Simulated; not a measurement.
# Sn4Pd4Y4, r2SCAN: a self-consistent calculation at fixed positions

Program: an electronic-structure code (development build), plane waves with its own PAW datasets. The cell is a known structure type with other elements put in, then strained and with its atoms displaced. It was generated, and needn't be a real material.

## Input

Lengths are in Å, energies in eV and positions fractional. Keys for the starting density, mixing and convergence are left out.

```yaml
crystal:
  lattice:
    - [7.069952, 0.116999, -0.072414]
    - [0.074322, 4.481825, -0.094504]
    - [-0.079113, -0.162531, 7.997579]
  atoms:
    - { symbol: Sn, position: [0.300255, 0.242955, 0.408336] }
    - { symbol: Sn, position: [0.19186, 0.758514, 0.912658] }
    - { symbol: Sn, position: [0.804468, 0.247931, 0.089253] }
    - { symbol: Sn, position: [0.700888, 0.745752, 0.58774] }
    - { symbol: Pd, position: [0.199283, 0.267913, 0.09121] }
    - { symbol: Pd, position: [0.300781, 0.745952, 0.588053] }
    - { symbol: Pd, position: [0.696955, 0.252944, 0.406164] }
    - { symbol: Pd, position: [0.798995, 0.747763, 0.914358] }
    - { symbol: "Y", position: [0.00618, 0.259488, 0.696827] }
    - { symbol: "Y", position: [0.505859, 0.754278, 0.200414] }
    - { symbol: "Y", position: [0.495523, 0.253719, 0.799055] }
    - { symbol: "Y", position: [0.000437, 0.759443, 0.297778] }
kpoints:
  mp_grid: { grid: [3, 4, 3], shift: [0.0, 0.5, 0.0] }
magnetization:
  spin_polarized: false
scf:
  occupations: { method: fermi_dirac }
  lower_state_search: "off"
hamiltonian:
  pseudopotentials: { kind: paw }
  xc: r2scan
basis:
  ecutwfc: 500
```

## Result

- Free energy: -67548.0625 eV per cell, -5629.0052 eV per atom (its zero depends on the PAW datasets)
- Energy extrapolated to zero smearing: -67547.9796 eV per cell
- Valence electrons: 172
- k-points at the start of the run: 18
- Spin: not polarised

Electrons near each atom are the smooth valence density's integral over a sphere (radii in Å: Sn 1.40, Pd 1.40, Y 1.40). The spheres may overlap, only waves up to 11 Å⁻¹ are summed, and the values aren't ionic charges.

| Atom | Electrons |
|---|---|
| Sn 1 | 12.54 |
| Sn 2 | 12.52 |
| Sn 3 | 12.54 |
| Sn 4 | 12.51 |
| Pd 5 | 17.50 |
| Pd 6 | 17.47 |
| Pd 7 | 17.49 |
| Pd 8 | 17.49 |
| Y 9 | 8.84 |
| Y 10 | 8.84 |
| Y 11 | 8.82 |
| Y 12 | 8.85 |

Long-wave Fourier components of the smooth valence density, as its integral over the cell times exp(-iG·r), in electrons:

| h k l | d, Å | Re | Im |
|---|---|---|---|
| 0 0 1 | 7.991 | 0.27 | -1.51 |
| 1 0 0 | 7.066 | 0.58 | -0.20 |
| 1 0 -1 | 5.344 | 18.3 | 0.51 |
| 1 0 1 | 5.244 | 19.8 | 0.79 |
| 0 1 0 | 4.477 | -1.59 | 0.10 |
| 0 0 2 | 3.996 | 19.4 | -0.33 |
| 0 1 -1 | 3.976 | 24.6 | 0.80 |
| 0 1 1 | 3.840 | -25.5 | -0.34 |
| 1 1 0 | 3.839 | -1.21 | 0.72 |
| 1 -1 0 | 3.728 | 0.73 | 0.01 |
| 2 0 0 | 3.533 | -46.7 | -1.38 |
| 1 1 -1 | 3.523 | -13.2 | 1.62 |
| 1 0 -2 | 3.507 | 13.8 | 1.17 |
| 1 0 2 | 3.450 | -12.5 | -0.44 |

This state isn't known to be the ground state.
